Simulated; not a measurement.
# Ag4Cl4, BLYP with spin-orbit coupling: a self-consistent calculation at fixed positions

Program: an electronic-structure code (development build), plane waves with its own PAW datasets. The cell is strained, with displaced atoms. It was generated, and needn't be a real material.

## Input

Lengths are in Å, energies in eV and positions fractional. Keys for the starting density, mixing and convergence are left out.

```yaml
crystal:
  lattice:
    - [-2.752969, 0.013268, 2.788614]
    - [2.771821, -5.563957, 2.780928]
    - [2.734912, 5.553585, 2.797093]
  atoms:
    - { symbol: Ag, position: [0.98081, 0.253012, 0.766123] }
    - { symbol: Ag, position: [0.000651, 0.74689, 0.25761] }
    - { symbol: Ag, position: [0.485587, 0.264717, 0.249218] }
    - { symbol: Ag, position: [0.535125, 0.732713, 0.72345] }
    - { symbol: Cl, position: [0.026459, 0.996495, 0.996752] }
    - { symbol: Cl, position: [0.05379, 0.471548, 0.504052] }
    - { symbol: Cl, position: [0.438725, 0.011537, 0.531425] }
    - { symbol: Cl, position: [0.54129, 0.531306, 0.056929] }
kpoints:
  mp_grid: { grid: [5, 3, 3], shift: [0.0, 0.0, 0.0] }
magnetization:
  noncollinear: true
  spin_orbit: true
scf:
  occupations: { method: fermi_dirac }
hamiltonian:
  pseudopotentials: { kind: paw_fr }
  xc: blyp
basis:
  ecutwfc: 420
```

## Result

- Free energy: -34774.2630 eV per cell, -4346.7829 eV per atom (its zero depends on the PAW datasets)
- Energy extrapolated to zero smearing: -34774.2622 eV per cell
- Valence electrons: 104
- k-points at the start of the run: 23
- Spin: spinor wavefunctions, with every site's spin moment under 0.01 μB

Electrons near each atom are the smooth valence density's integral over a sphere (radii in Å: Ag 1.40, Cl 1.28). The spheres may overlap, only waves up to 11 Å⁻¹ are summed, and the values aren't ionic charges.

| Atom | Electrons |
|---|---|
| Ag 1 | 17.89 |
| Ag 2 | 17.94 |
| Ag 3 | 17.94 |
| Ag 4 | 17.86 |
| Cl 5 | 6.20 |
| Cl 6 | 6.26 |
| Cl 7 | 6.22 |
| Cl 8 | 6.27 |

Long-wave Fourier components of the smooth valence density, as its integral over the cell times exp(-iG·r), in electrons:

| h k l | d, Å | Re | Im |
|---|---|---|---|
| 0 1 0 | 6.414 | -3.86 | -0.23 |
| 0 0 1 | 6.398 | -2.10 | -0.96 |
| 0 1 -1 | 5.559 | -0.01 | -5.53 |
| 0 1 1 | 3.919 | 1.33 | -0.25 |
| 1 0 0 | 3.918 | 0.49 | 0.71 |
| 1 0 1 | 3.363 | -2.07 | 3.91 |
| 0 2 -1 | 3.354 | -2.63 | -1.51 |
| 1 1 0 | 3.353 | -0.54 | -2.80 |
| 0 1 -2 | 3.347 | -2.12 | -1.57 |
| 1 -1 0 | 3.334 | 5.52 | -1.42 |
| 1 0 -1 | 3.320 | 8.14 | 1.65 |
| 1 -1 1 | 3.213 | -38.3 | -3.11 |
| 0 2 0 | 3.207 | -37.6 | -0.95 |
| 0 0 2 | 3.199 | -37.8 | -4.57 |

This state isn't known to be the ground state.
